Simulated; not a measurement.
# F6DyAgCs2, PBEsol: a self-consistent calculation at fixed positions

Program: an electronic-structure code (development build), plane waves with its own PAW datasets. The cell is a known structure type with other elements put in, at an estimated volume. It was generated, and needn't be a real material.

## Input

Lengths are in Å, energies in eV and positions fractional. Keys for the starting density, mixing and convergence are left out.

```yaml
crystal:
  lattice:
    - [0.0, 4.50871, 4.50871]
    - [4.50871, 0.0, 4.50871]
    - [4.50871, 4.50871, 0.0]
  atoms:
    - { symbol: F, position: [0.77, 0.23, 0.23] }
    - { symbol: F, position: [0.23, 0.77, 0.23] }
    - { symbol: F, position: [0.23, 0.77, 0.77] }
    - { symbol: F, position: [0.77, 0.23, 0.77] }
    - { symbol: F, position: [0.23, 0.23, 0.77] }
    - { symbol: F, position: [0.77, 0.77, 0.23] }
    - { symbol: Dy, position: [0.5, 0.5, 0.5] }
    - { symbol: Ag, position: [0.0, 0.0, 0.0] }
    - { symbol: Cs, position: [0.25, 0.25, 0.25] }
    - { symbol: Cs, position: [0.75, 0.75, 0.75] }
kpoints:
  mp_grid: { grid: [4, 4, 4], shift: [0.0, 0.0, 0.0] }
magnetization:
  spin_polarized: false
scf:
  occupations: { method: gaussian, width: 0.0158 }
  lower_state_search: "off"
hamiltonian:
  pseudopotentials: { kind: paw }
  xc: pbesol
basis:
  ecutwfc: 420
```

## Result

- Free energy: -33997.3130 eV per cell, -3399.7313 eV per atom (its zero depends on the PAW datasets)
- Energy extrapolated to zero smearing: -33997.3002 eV per cell
- Valence electrons: 99
- k-points at the start of the run: 8
- Spin: not polarised

Electrons near each atom are the smooth valence density's integral over a sphere (radii in Å: F 0.96, Dy 1.40, Ag 1.40, Cs 1.40). The spheres may overlap, only waves up to 11 Å⁻¹ are summed, and the values aren't ionic charges.

| Atom | Electrons |
|---|---|
| F 1 | 6.69 |
| F 2 | 6.69 |
| F 3 | 6.69 |
| F 4 | 6.69 |
| F 5 | 6.69 |
| F 6 | 6.69 |
| Dy 7 | 17.79 |
| Ag 8 | 18.49 |
| Cs 9 | 6.69 |
| Cs 10 | 6.69 |

Long-wave Fourier components of the smooth valence density, as its integral over the cell times exp(-iG·r), in electrons:

| h k l | d, Å | Re | Im |
|---|---|---|---|
| 0 0 1 | 5.206 | 4.72 | 0.00 |
| 0 1 0 | 5.206 | 4.72 | 0.00 |
| 1 0 0 | 5.206 | 4.72 | 0.00 |
| 1 1 1 | 5.206 | 4.72 | 0.00 |
| 0 1 1 | 4.509 | 33.8 | 0.00 |
| 1 0 1 | 4.509 | 33.8 | 0.00 |
| 1 1 0 | 4.509 | 33.8 | 0.00 |
| 0 1 -1 | 3.188 | 22.4 | 0.00 |
| 1 0 -1 | 3.188 | 22.4 | 0.00 |
| 1 1 2 | 3.188 | 22.4 | 0.00 |
| 1 2 1 | 3.188 | 22.4 | 0.00 |
| 1 -1 0 | 3.188 | 22.4 | 0.00 |
| 2 1 1 | 3.188 | 22.4 | 0.00 |
| 0 1 2 | 2.719 | -1.38 | 0.00 |

This state isn't known to be the ground state.
